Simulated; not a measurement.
# Rh3Zn, PBE: a self-consistent calculation at fixed positions

Program: an electronic-structure code (development build), plane waves with its own PAW datasets. The cell is a known structure type with other elements put in, then strained and with its atoms displaced. It was generated, and needn't be a real material.

## Input

Lengths are in Å, energies in eV and positions fractional. Keys for the starting density, mixing and convergence are left out.

```yaml
crystal:
  lattice:
    - [3.822396, -0.019839, -0.031738]
    - [-0.019839, 3.756869, -0.013387]
    - [-0.031738, -0.013387, 3.817078]
  atoms:
    - { symbol: Rh, position: [0.970125, 0.53316, 0.494984] }
    - { symbol: Rh, position: [0.456824, 0.025867, 0.501545] }
    - { symbol: Rh, position: [0.525534, 0.499033, 0.033498] }
    - { symbol: Zn, position: [0.014117, 0.005809, 0.012717] }
kpoints:
  mp_grid: { grid: [5, 5, 5], shift: [0.5, 0.0, 0.5] }
magnetization:
  spin_polarized: false
scf:
  occupations: { method: fermi_dirac }
  lower_state_search: "off"
hamiltonian:
  pseudopotentials: { kind: paw }
  xc: pbe
basis:
  ecutwfc: 420
```

## Result

- Free energy: -22527.7587 eV per cell, -5631.9397 eV per atom (its zero depends on the PAW datasets)
- Energy extrapolated to zero smearing: -22527.6822 eV per cell
- Valence electrons: 63
- k-points at the start of the run: 63
- Spin: not polarised

Electrons near each atom are the smooth valence density's integral over a sphere (radii in Å: Rh 1.40, Zn 1.40). The spheres may overlap, only waves up to 11 Å⁻¹ are summed, and the values aren't ionic charges.

| Atom | Electrons |
|---|---|
| Rh 1 | 16.47 |
| Rh 2 | 16.43 |
| Rh 3 | 16.47 |
| Zn 4 | 11.70 |

Long-wave Fourier components of the smooth valence density, as its integral over the cell times exp(-iG·r), in electrons:

| h k l | d, Å | Re | Im |
|---|---|---|---|
| 1 0 0 | 3.822 | -2.79 | 0.14 |
| 0 0 1 | 3.817 | -3.46 | -3.68 |
| 0 1 0 | 3.757 | -2.98 | 0.15 |
| 1 0 -1 | 2.723 | -2.08 | 0.64 |
| 1 -1 0 | 2.693 | -0.27 | -9.87 |
| 0 1 -1 | 2.687 | -1.71 | -2.57 |
| 1 0 1 | 2.678 | -1.32 | 2.58 |
| 0 1 1 | 2.668 | -1.60 | 0.99 |
| 1 1 0 | 2.665 | -1.85 | -3.31 |
| 1 -1 -1 | 2.207 | 28.6 | 6.53 |
| 1 1 -1 | 2.202 | 29.7 | 0.62 |
| 1 -1 1 | 2.194 | 27.7 | 2.58 |
| 1 1 1 | 2.168 | 28.6 | -3.23 |
| 2 0 0 | 1.911 | 23.0 | 2.45 |

This state isn't known to be the ground state.
